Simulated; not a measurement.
# CuC2N2S2, a composed functional: a self-consistent calculation at fixed positions

Program: an electronic-structure code (development build), plane waves with its own PAW datasets. The cell matches entry 1559345 of the Crystallography Open Database, at 1.019 times its volume per atom.

## Input

Lengths are in Å, energies in eV and positions fractional. Keys for the starting density, mixing and convergence are left out.

```yaml
crystal:
  lattice:
    - [3.940695, 0.0, 0.0]
    - [1.671009, 5.220005, 0.0]
    - [0.524543, 1.11207, 5.980942]
  atoms:
    - { symbol: Cu, position: [0.0, 0.0, 0.0] }
    - { symbol: C, position: [0.22451, 0.51547, 0.78756] }
    - { symbol: C, position: [0.77549, 0.48453, 0.21244] }
    - { symbol: "N", position: [0.84415, 0.28463, 0.15861] }
    - { symbol: "N", position: [0.15585, 0.71537, 0.84139] }
    - { symbol: S, position: [0.32667, 0.22294, 0.71543] }
    - { symbol: S, position: [0.67333, 0.77706, 0.28457] }
kpoints:
  mp_grid: { grid: [3, 2, 2], shift: [0, 0, 0] }
magnetization:
  spin_polarized: false
scf:
  occupations: { method: fermi_dirac, width: 0.0267 }
hamiltonian:
  pseudopotentials: { kind: paw }
  xc: { exchange: pbesol, correlation: pbesol, exx: { coeff: 0.183 } }
basis:
  ecutwfc: 420
```

## Result

The hybrid ran on the mesh above. Its free energy and density were then corrected to a 5×4×3 mesh, by adding the change that a PBEsol run showed between the two meshes.

- Free energy: -9625.7162 eV per cell, -1375.1023 eV per atom (its zero depends on the PAW datasets)
- Valence electrons: 49
- k-points at the start of the run: 8
- Spin: not polarised

Electrons near each atom are the smooth valence density's integral over a sphere (radii in Å: Cu 1.40, C 1.06, N 1.02, S 1.32). The spheres may overlap, only waves up to 11 Å⁻¹ are summed, and the values aren't ionic charges.

| Atom | Electrons |
|---|---|
| Cu 1 | 18.80 |
| C 2 | 4.85 |
| C 3 | 4.85 |
| N 4 | 5.40 |
| N 5 | 5.40 |
| S 6 | 5.56 |
| S 7 | 5.56 |

Long-wave Fourier components of the smooth valence density, as the integral over the cell of the density times exp(-iG·r), in electrons:

| h k l | d, Å | Re | Im |
|---|---|---|---|
| 0 0 1 | 5.981 | 21.9 | 0.00 |
| 0 1 0 | 5.132 | 10.3 | 0.00 |
| 0 1 1 | 4.303 | 14.1 | 0.00 |
| 1 0 0 | 3.752 | 17.8 | 0.00 |
| 0 1 -1 | 3.584 | 13.5 | 0.00 |
| 1 1 0 | 3.571 | 14.2 | 0.00 |
| 1 1 1 | 3.296 | 8.05 | 0.00 |
| 1 0 1 | 3.217 | 32.0 | 0.00 |
| 1 0 -1 | 3.140 | 3.50 | 0.00 |
| 0 0 2 | 2.990 | 3.25 | 0.00 |
| 1 1 -1 | 2.879 | 27.0 | 0.00 |
| 0 1 2 | 2.818 | 9.87 | 0.00 |
| 1 -1 0 | 2.676 | 10.4 | 0.00 |
| 0 2 0 | 2.566 | 7.91 | 0.00 |

This state isn't known to be the ground state.
